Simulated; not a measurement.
# Zn3Ag3F9, RPBE: a self-consistent calculation at fixed positions

Program: an electronic-structure code (development build), plane waves with its own PAW datasets. The cell is a slab in vacuum. It was generated, and needn't be a real material.

## Input

Lengths are in Å, energies in eV and positions fractional. Keys for the starting density, mixing and convergence are left out.

```yaml
crystal:
  lattice:
    - [3.873469, 0.0, 0.0]
    - [-0.06442, 3.830325, 0.0]
    - [0.0, 0.0, 27.3464962]
  atoms:
    - { symbol: Zn, position: [0.492405, 0.54422, 0.31082593] }
    - { symbol: Zn, position: [0.46372, 0.504402, 0.46415956] }
    - { symbol: Zn, position: [0.468192, 0.464022, 0.6173671] }
    - { symbol: Ag, position: [0.960746, 0.005651, 0.39647032] }
    - { symbol: Ag, position: [0.97122, 0.947122, 0.54543317] }
    - { symbol: Ag, position: [0.971614, 0.974936, 0.68917408] }
    - { symbol: F, position: [0.493758, 0.976338, 0.31333849] }
    - { symbol: F, position: [0.498137, 0.978089, 0.47048144] }
    - { symbol: F, position: [0.476117, 0.964026, 0.613568] }
    - { symbol: F, position: [0.461412, 0.524252, 0.39953754] }
    - { symbol: F, position: [0.467833, 0.479335, 0.53730845] }
    - { symbol: F, position: [0.449127, 0.466781, 0.68885457] }
    - { symbol: F, position: [0.022519, 0.485043, 0.31543783] }
    - { symbol: F, position: [0.975709, 0.480566, 0.46905774] }
    - { symbol: F, position: [0.941195, 0.498599, 0.61720947] }
kpoints:
  mp_grid: { grid: [5, 5, 1], shift: [0.5, 0.0, 0.0] }
magnetization:
  spin_polarized: false
scf:
  occupations: { method: fermi_dirac, width: 0.1315 }
  lower_state_search: "off"
hamiltonian:
  pseudopotentials: { kind: paw }
  xc: rpbe
efield:
  axis: 3
  dipole_correction: true
basis:
  ecutwfc: 420
```

## Result

- Free energy: -40060.7530 eV per cell, -2670.7169 eV per atom (its zero depends on the PAW datasets)
- Energy extrapolated to zero smearing: -40060.7433 eV per cell
- Valence electrons: 156
- k-points at the start of the run: 13
- Spin: not polarised

Electrons near each atom are the smooth valence density's integral over a sphere (radii in Å: Zn 1.40, Ag 1.40, F 0.96). The spheres may overlap, only waves up to 11 Å⁻¹ are summed, and the values aren't ionic charges.

| Atom | Electrons |
|---|---|
| Zn 1 | 12.31 |
| Zn 2 | 12.71 |
| Zn 3 | 12.18 |
| Ag 4 | 17.70 |
| Ag 5 | 17.72 |
| Ag 6 | 17.66 |
| F 7 | 6.83 |
| F 8 | 6.78 |
| F 9 | 6.76 |
| F 10 | 6.75 |
| F 11 | 6.72 |
| F 12 | 6.67 |
| F 13 | 6.74 |
| F 14 | 6.76 |
| F 15 | 6.77 |

Long-wave Fourier components of the smooth valence density, as its integral over the cell times exp(-iG·r), in electrons:

| h k l | d, Å | Re | Im |
|---|---|---|---|
| 0 0 1 | 27.346 | -110 | 3.47 |
| 0 0 2 | 13.673 | 18.7 | -3.37 |
| 0 0 3 | 9.116 | 31.8 | -0.06 |
| 0 0 4 | 6.837 | -15.6 | 3.84 |
| 0 0 5 | 5.469 | -17.0 | -5.81 |
| 0 0 6 | 4.558 | 13.4 | 5.53 |
| 0 0 7 | 3.907 | 16.7 | -2.67 |
| 1 0 0 | 3.873 | -2.77 | 0.79 |
| 1 0 1 | 3.835 | 0.71 | 8.83 |
| 1 0 -1 | 3.835 | 2.98 | -10.8 |
| 0 1 0 | 3.830 | -2.84 | 7.84 |
| 0 1 1 | 3.793 | 3.52 | 3.63 |
| 0 1 -1 | 3.793 | 0.66 | -14.3 |
| 1 0 2 | 3.726 | 0.28 | -2.69 |

This state isn't known to be the ground state.
